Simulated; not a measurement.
# Hg4La2, HSE06: a self-consistent calculation at fixed positions

Program: an electronic-structure code (development build), plane waves with its own PAW datasets. The cell is strained, with displaced atoms. It was generated, and needn't be a real material.

## Input

Lengths are in Å, energies in eV and positions fractional. Keys for the starting density, mixing and convergence are left out.

```yaml
crystal:
  lattice:
    - [5.027464, -0.091394, -0.051681]
    - [-2.592881, 4.260459, 0.072725]
    - [-0.076062, 0.079678, 7.37162]
  atoms:
    - { symbol: Hg, position: [0.324558, 0.665033, 0.228378] }
    - { symbol: Hg, position: [0.304904, 0.662826, 0.734377] }
    - { symbol: Hg, position: [0.69231, 0.34196, 0.328794] }
    - { symbol: Hg, position: [0.615121, 0.270451, 0.790054] }
    - { symbol: La, position: [0.927034, 0.955211, 0.992618] }
    - { symbol: La, position: [0.029339, 0.004031, 0.500738] }
kpoints:
  mp_grid: { grid: [3, 3, 1], shift: [0, 0, 0] }
magnetization:
  spin_polarized: false
scf:
  occupations: { method: fermi_dirac }
hamiltonian:
  pseudopotentials: { kind: paw }
  xc: hse06
basis:
  ecutwfc: 420
```

## Result

The hybrid ran on the mesh above. Its free energy and density were then corrected to a 4×4×3 mesh, by adding the change that a PBE run showed between the two meshes.

- Free energy: -67778.5990 eV per cell, -11296.4332 eV per atom (its zero depends on the PAW datasets)
- Valence electrons: 102
- k-points at the start of the run: 5
- Spin: not polarised

Electrons near each atom are the smooth valence density's integral over a sphere (radii in Å: Hg 1.40, La 1.40). The spheres may overlap, only waves up to 11 Å⁻¹ are summed, and the values aren't ionic charges.

| Atom | Electrons |
|---|---|
| Hg 1 | 18.67 |
| Hg 2 | 18.73 |
| Hg 3 | 18.71 |
| Hg 4 | 18.75 |
| La 5 | 8.15 |
| La 6 | 8.18 |

Long-wave Fourier components of the smooth valence density, as its integral over the cell times exp(-iG·r), in electrons:

| h k l | d, Å | Re | Im |
|---|---|---|---|
| 0 0 1 | 7.369 | -3.49 | 2.15 |
| 1 -1 0 | 4.386 | -24.0 | -0.12 |
| 1 0 0 | 4.247 | -17.9 | -2.06 |
| 0 1 0 | 4.212 | -14.4 | -0.24 |
| 1 -1 -1 | 3.817 | -0.33 | 6.48 |
| 1 -1 1 | 3.723 | 4.01 | 3.56 |
| 0 1 1 | 3.691 | 6.06 | 9.49 |
| 1 0 -1 | 3.689 | -4.46 | 2.97 |
| 0 0 2 | 3.685 | -38.2 | 12.9 |
| 1 0 1 | 3.670 | 2.14 | -5.27 |
| 0 1 -1 | 3.624 | -0.40 | -0.95 |
| 1 -1 -2 | 2.862 | 13.0 | 0.79 |
| 0 1 2 | 2.803 | 41.8 | -6.14 |
| 1 0 -2 | 2.792 | 43.5 | 14.2 |

This state isn't known to be the ground state.
